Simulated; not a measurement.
# MnSe, PBE with spin-orbit coupling: a self-consistent calculation at fixed positions

Program: an electronic-structure code (development build), plane waves with its own PAW datasets. The cell is a known structure type with other elements put in, at an estimated volume. It was generated, and needn't be a real material.

## Input

Lengths are in Å, energies in eV and positions fractional. Keys for the starting density, mixing and convergence are left out.

```yaml
crystal:
  lattice:
    - [0.0, 2.711949, 2.711949]
    - [2.711949, 0.0, 2.711949]
    - [2.711949, 2.711949, 0.0]
  atoms:
    - { symbol: Mn, position: [0.0, 0.0, 0.0], spin: 4.5, spin_axis: [0.70711, 0.70711, 0.0] }
    - { symbol: Se, position: [0.5, 0.5, 0.5] }
kpoints:
  mp_grid: { grid: [6, 6, 6], shift: [0.0, 0.0, 0.0] }
magnetization:
  noncollinear: true
  spin_orbit: true
scf:
  occupations: { method: methfessel_paxton, width: 0.0254 }
hamiltonian:
  pseudopotentials: { kind: paw_fr }
  xc: pbe
basis:
  ecutwfc: 420
```

## Result

- Free energy: -9368.8805 eV per cell, -4684.4402 eV per atom (its zero depends on the PAW datasets)
- Energy extrapolated to zero smearing: -9368.8805 eV per cell
- Valence electrons: 31
- k-points at the start of the run: 46
- Spin: spinor wavefunctions
- Total spin moment of the cell: about (3.3, 3.3, 0.0) μB

Electrons near each atom are the smooth valence density's integral over a sphere (radii in Å: Mn 1.40, Se 1.40). The spheres may overlap, only waves up to 11 Å⁻¹ are summed, and the values aren't ionic charges. The spin moments are the program's own, under a smooth weight round each atom that overlaps its neighbours', so an atom can show some of a neighbour's spin and they needn't add up to the total.

| Atom | Electrons | Spin moment (x, y, z), μB |
|---|---|---|
| Mn 1 | 13.95 | 2.80, 2.80, 0.00 |
| Se 2 | 15.12 | 0.10, 0.10, 0.00 |

Long-wave Fourier components of the smooth valence density, as its integral over the cell times exp(-iG·r), in electrons:

| h k l | d, Å | Re | Im |
|---|---|---|---|
| 0 0 1 | 3.131 | -0.64 | 0.00 |
| 0 1 0 | 3.131 | -0.64 | 0.00 |
| 1 0 0 | 3.131 | -0.64 | 0.00 |
| 1 1 1 | 3.131 | -0.64 | 0.00 |
| 0 1 1 | 2.712 | 19.8 | 0.00 |
| 1 0 1 | 2.712 | 19.8 | 0.00 |
| 1 1 0 | 2.712 | 19.8 | 0.00 |
| 0 1 -1 | 1.918 | 14.7 | 0.00 |
| 1 0 -1 | 1.918 | 14.7 | 0.00 |
| 1 1 2 | 1.918 | 14.7 | 0.00 |
| 1 2 1 | 1.918 | 14.7 | 0.00 |
| 1 -1 0 | 1.918 | 14.7 | 0.00 |
| 2 1 1 | 1.918 | 14.7 | 0.00 |
| 0 1 2 | 1.635 | -0.20 | 0.00 |

This state isn't known to be the ground state.
